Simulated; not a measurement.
# Pd4Sn4Nb4, r2SCAN: a self-consistent calculation at fixed positions

Program: an electronic-structure code (development build), plane waves with its own PAW datasets. The cell is a known structure type with other elements put in, then strained and with its atoms displaced. It was generated, and needn't be a real material.

## Input

Lengths are in Å, energies in eV and positions fractional. Keys for the starting density, mixing and convergence are left out.

```yaml
crystal:
  lattice:
    - [6.582048, -0.110866, -0.049623]
    - [-0.065083, 4.156536, -0.057966]
    - [-0.056682, -0.112789, 7.798494]
  atoms:
    - { symbol: Pd, position: [0.126371, 0.211053, 0.538655] }
    - { symbol: Pd, position: [0.361344, 0.774421, 0.043479] }
    - { symbol: Pd, position: [0.607519, 0.226209, 0.941125] }
    - { symbol: Pd, position: [0.860036, 0.736479, 0.423087] }
    - { symbol: Sn, position: [0.768415, 0.224369, 0.638922] }
    - { symbol: Sn, position: [0.737411, 0.79461, 0.094963] }
    - { symbol: Sn, position: [0.255961, 0.186647, 0.857538] }
    - { symbol: Sn, position: [0.215059, 0.74369, 0.375387] }
    - { symbol: Nb, position: [0.018151, 0.246492, 0.17376] }
    - { symbol: Nb, position: [0.497812, 0.747774, 0.689884] }
    - { symbol: Nb, position: [0.542849, 0.253782, 0.337184] }
    - { symbol: Nb, position: [0.008339, 0.763994, 0.820166] }
kpoints:
  mp_grid: { grid: [3, 4, 3], shift: [0.5, 0.5, 0.5] }
magnetization:
  spin_polarized: false
scf:
  occupations: { method: cold, width: 0.0329 }
  lower_state_search: "off"
hamiltonian:
  pseudopotentials: { kind: paw }
  xc: r2scan
basis:
  ecutwfc: 500
```

## Result

- Free energy: -70350.4758 eV per cell, -5862.5396 eV per atom (its zero depends on the PAW datasets)
- Energy extrapolated to zero smearing: -70350.4752 eV per cell
- Valence electrons: 180
- k-points at the start of the run: 18
- Spin: not polarised

Electrons near each atom are the smooth valence density's integral over a sphere (radii in Å: Pd 1.40, Sn 1.40, Nb 1.40). The spheres may overlap, only waves up to 11 Å⁻¹ are summed, and the values aren't ionic charges.

| Atom | Electrons |
|---|---|
| Pd 1 | 17.73 |
| Pd 2 | 17.69 |
| Pd 3 | 17.84 |
| Pd 4 | 17.63 |
| Sn 5 | 12.74 |
| Sn 6 | 12.80 |
| Sn 7 | 13.04 |
| Sn 8 | 12.79 |
| Nb 9 | 11.19 |
| Nb 10 | 11.22 |
| Nb 11 | 11.06 |
| Nb 12 | 11.40 |

Long-wave Fourier components of the smooth valence density, as its integral over the cell times exp(-iG·r), in electrons:

| h k l | d, Å | Re | Im |
|---|---|---|---|
| 0 0 1 | 7.795 | 1.93 | 2.41 |
| 1 0 0 | 6.579 | 1.59 | -0.21 |
| 1 0 -1 | 5.067 | -27.7 | 3.57 |
| 1 0 1 | 4.990 | -23.3 | -6.49 |
| 0 1 0 | 4.154 | 15.4 | 0.93 |
| 0 0 2 | 3.898 | 21.3 | 9.06 |
| 0 1 -1 | 3.710 | -8.20 | -1.38 |
| 0 1 1 | 3.623 | 20.2 | 8.40 |
| 1 -1 0 | 3.565 | -1.73 | -4.25 |
| 1 1 0 | 3.461 | 0.99 | -1.24 |
| 1 0 -2 | 3.376 | -12.3 | -1.13 |
| 1 0 2 | 3.331 | 7.08 | -1.53 |
| 2 0 0 | 3.289 | -7.70 | -8.64 |
| 1 -1 1 | 3.263 | -11.1 | 1.05 |

This state isn't known to be the ground state.
